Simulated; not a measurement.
# Na14O14Pt7, a composed functional: a self-consistent calculation at fixed positions

Program: an electronic-structure code (development build), plane waves with its own PAW datasets. The cell is a slab in vacuum. It was generated, and needn't be a real material.

## Input

Lengths are in Å, energies in eV and positions fractional. Keys for the starting density, mixing and convergence are left out.

```yaml
crystal:
  lattice:
    - [3.010588, 0.0, 0.0]
    - [0.018213, 4.549184, 0.0]
    - [0.0, 0.0, 48.81924097]
  atoms:
    - { symbol: Na, position: [0.485961, 0.403529, 0.18424005] }
    - { symbol: Na, position: [0.906166, 0.921862, 0.28400409] }
    - { symbol: Na, position: [0.320117, 0.384878, 0.37620728] }
    - { symbol: Na, position: [0.811581, 0.872859, 0.47283363] }
    - { symbol: Na, position: [0.312782, 0.322218, 0.57007342] }
    - { symbol: Na, position: [0.710908, 0.832465, 0.66982559] }
    - { symbol: Na, position: [0.222488, 0.269833, 0.76343133] }
    - { symbol: Na, position: [0.868737, 0.891921, 0.20932297] }
    - { symbol: Na, position: [0.404184, 0.396229, 0.31045901] }
    - { symbol: Na, position: [0.873817, 0.87162, 0.40662887] }
    - { symbol: Na, position: [0.339582, 0.340088, 0.49760261] }
    - { symbol: Na, position: [0.850048, 0.842764, 0.59530653] }
    - { symbol: Na, position: [0.272328, 0.362834, 0.6928713] }
    - { symbol: Na, position: [0.667129, 0.771639, 0.7912311] }
    - { symbol: O, position: [0.360014, 0.898913, 0.17411168] }
    - { symbol: O, position: [0.856468, 0.429155, 0.27645766] }
    - { symbol: O, position: [0.347925, 0.849557, 0.37268607] }
    - { symbol: O, position: [0.764653, 0.405399, 0.46662187] }
    - { symbol: O, position: [0.319438, 0.86909, 0.56429694] }
    - { symbol: O, position: [0.774631, 0.302445, 0.66089613] }
    - { symbol: O, position: [0.219959, 0.791493, 0.75435932] }
    - { symbol: O, position: [0.907481, 0.389477, 0.21818964] }
    - { symbol: O, position: [0.441862, 0.936774, 0.31842374] }
    - { symbol: O, position: [0.916261, 0.351877, 0.4101662] }
    - { symbol: O, position: [0.279759, 0.890406, 0.50759691] }
    - { symbol: O, position: [0.755964, 0.313867, 0.60498689] }
    - { symbol: O, position: [0.248591, 0.773737, 0.70551966] }
    - { symbol: O, position: [0.744118, 0.300667, 0.8018694] }
    - { symbol: Pt, position: [0.394719, 0.37174, 0.24327086] }
    - { symbol: Pt, position: [0.832861, 0.886321, 0.3423086] }
    - { symbol: Pt, position: [0.334385, 0.380295, 0.43970791] }
    - { symbol: Pt, position: [0.80761, 0.870826, 0.5357802] }
    - { symbol: Pt, position: [0.299448, 0.315477, 0.63462024] }
    - { symbol: Pt, position: [0.709386, 0.793913, 0.72767192] }
    - { symbol: Pt, position: [0.264073, 0.269962, 0.82588832] }
kpoints:
  mp_grid: { grid: [6, 4, 1], shift: [0.5, 0.0, 0.0] }
magnetization:
  spin_polarized: false
scf:
  occupations: { method: fermi_dirac }
  lower_state_search: "off"
hamiltonian:
  pseudopotentials: { kind: paw }
  xc: { exchange: { slater: 0.84, pbe: 0.16 }, correlation: pbesol }
efield:
  axis: 3
  dipole_correction: true
basis:
  ecutwfc: 420
```

## Result

- Free energy: -113782.4083 eV per cell, -3250.9260 eV per atom (its zero depends on the PAW datasets)
- Energy extrapolated to zero smearing: -113782.2967 eV per cell
- Valence electrons: 336
- k-points at the start of the run: 12
- Spin: not polarised

Electrons near each atom are the smooth valence density's integral over a sphere (radii in Å: Na 1.40, O 0.95, Pt 1.40). The spheres may overlap, only waves up to 11 Å⁻¹ are summed, and the values aren't ionic charges.

| Atom | Electrons |
|---|---|
| Na 1 | 8.55 |
| Na 2 | 8.58 |
| Na 3 | 8.70 |
| Na 4 | 8.62 |
| Na 5 | 8.66 |
| Na 6 | 8.58 |
| Na 7 | 8.48 |
| Na 8 | 8.57 |
| Na 9 | 8.66 |
| Na 10 | 8.62 |
| Na 11 | 8.79 |
| Na 12 | 8.70 |
| Na 13 | 8.86 |
| Na 14 | 8.51 |
| O 15 | 5.33 |
| O 16 | 5.54 |
| O 17 | 5.61 |
| O 18 | 5.74 |
| O 19 | 5.67 |
| O 20 | 5.72 |
| O 21 | 5.71 |
| O 22 | 5.72 |
| O 23 | 5.93 |
| O 24 | 5.65 |
| O 25 | 5.65 |
| O 26 | 5.62 |
| O 27 | 5.92 |
| O 28 | 5.72 |
| Pt 29 | 17.26 |
| Pt 30 | 17.85 |
| Pt 31 | 17.52 |
| Pt 32 | 17.29 |
| Pt 33 | 17.38 |
| Pt 34 | 18.00 |
| Pt 35 | 17.20 |

Long-wave Fourier components of the smooth valence density, as its integral over the cell times exp(-iG·r), in electrons:

| h k l | d, Å | Re | Im |
|---|---|---|---|
| 0 0 1 | 48.819 | -134 | 4.91 |
| 0 0 2 | 24.410 | -69.6 | 5.69 |
| 0 0 3 | 16.273 | -4.87 | -2.71 |
| 0 0 4 | 12.205 | 28.7 | -1.35 |
| 0 0 5 | 9.764 | 26.6 | -4.07 |
| 0 0 6 | 8.136 | 9.68 | -4.21 |
| 0 0 7 | 6.974 | -13.4 | 2.39 |
| 0 0 8 | 6.102 | -23.9 | 13.0 |
| 0 0 9 | 5.424 | -0.03 | 0.84 |
| 0 0 10 | 4.882 | 1.14 | -15.7 |
| 0 1 0 | 4.549 | -1.96 | -15.0 |
| 0 1 1 | 4.530 | -7.29 | -0.12 |
| 0 1 -1 | 4.530 | -5.74 | -8.14 |
| 0 1 2 | 4.472 | 13.1 | 3.67 |

This state isn't known to be the ground state.
